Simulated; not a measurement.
# TlPd3, r2SCAN: a self-consistent calculation at fixed positions

Program: an electronic-structure code (development build), plane waves with its own PAW datasets. The cell matches entry 1539285 of the Crystallography Open Database, at 1.040 times its volume per atom.

## Input

Lengths are in Å, energies in eV and positions fractional. Keys for the starting density, mixing and convergence are left out.

```yaml
crystal:
  lattice:
    - [-1.48524132, 1.48524132, 3.79769925]
    - [1.48524132, -1.48524132, 3.79769925]
    - [1.48524132, 1.48524132, -3.79769925]
  atoms:
    - { symbol: Tl, position: [0.0, 0.0, 0.0] }
    - { symbol: Pd, position: [0.5, 0.5, 0.0] }
    - { symbol: Pd, position: [0.75, 0.25, 0.5] }
    - { symbol: Pd, position: [0.25, 0.75, 0.5] }
kpoints:
  mp_grid: { grid: [6, 6, 8], shift: [0.0, 0.0, 0.5] }
magnetization:
  spin_polarized: false
scf:
  occupations: { method: fermi_dirac, width: 0.144 }
  lower_state_search: "off"
hamiltonian:
  pseudopotentials: { kind: paw }
  xc: r2scan
basis:
  ecutwfc: 500
```

## Result

- Free energy: -32381.4969 eV per cell, -8095.3742 eV per atom (its zero depends on the PAW datasets)
- Energy extrapolated to zero smearing: -32381.4697 eV per cell
- Valence electrons: 67
- k-points at the start of the run: 84
- Spin: not polarised

Electrons near each atom are the smooth valence density's integral over a sphere (radii in Å: Tl 1.40, Pd 1.40). The spheres may overlap, only waves up to 11 Å⁻¹ are summed, and the values aren't ionic charges.

| Atom | Electrons |
|---|---|
| Tl 1 | 14.69 |
| Pd 2 | 20.75 |
| Pd 3 | 20.70 |
| Pd 4 | 20.70 |

Long-wave Fourier components of the smooth valence density, as its integral over the cell times exp(-iG·r), in electrons:

| h k l | d, Å | Re | Im |
|---|---|---|---|
| 1 1 -1 | 3.798 | -5.13 | 0.00 |
| 0 1 0 | 2.766 | -4.70 | 0.00 |
| 0 1 -1 | 2.766 | -4.70 | 0.00 |
| 1 0 0 | 2.766 | -4.70 | 0.00 |
| 1 0 -1 | 2.766 | -4.70 | 0.00 |
| 1 -1 0 | 2.100 | -3.89 | 0.00 |
| 0 0 1 | 2.100 | -3.89 | 0.00 |
| 1 2 -1 | 1.927 | -3.56 | 0.00 |
| 1 2 -2 | 1.927 | -3.56 | 0.00 |
| 2 1 -1 | 1.927 | -3.56 | 0.00 |
| 2 1 -2 | 1.927 | -3.56 | 0.00 |
| 2 2 -2 | 1.899 | 24.1 | 0.00 |
| 0 2 -1 | 1.838 | 22.8 | 0.00 |
| 1 1 0 | 1.838 | 22.8 | 0.00 |

This state isn't known to be the ground state.
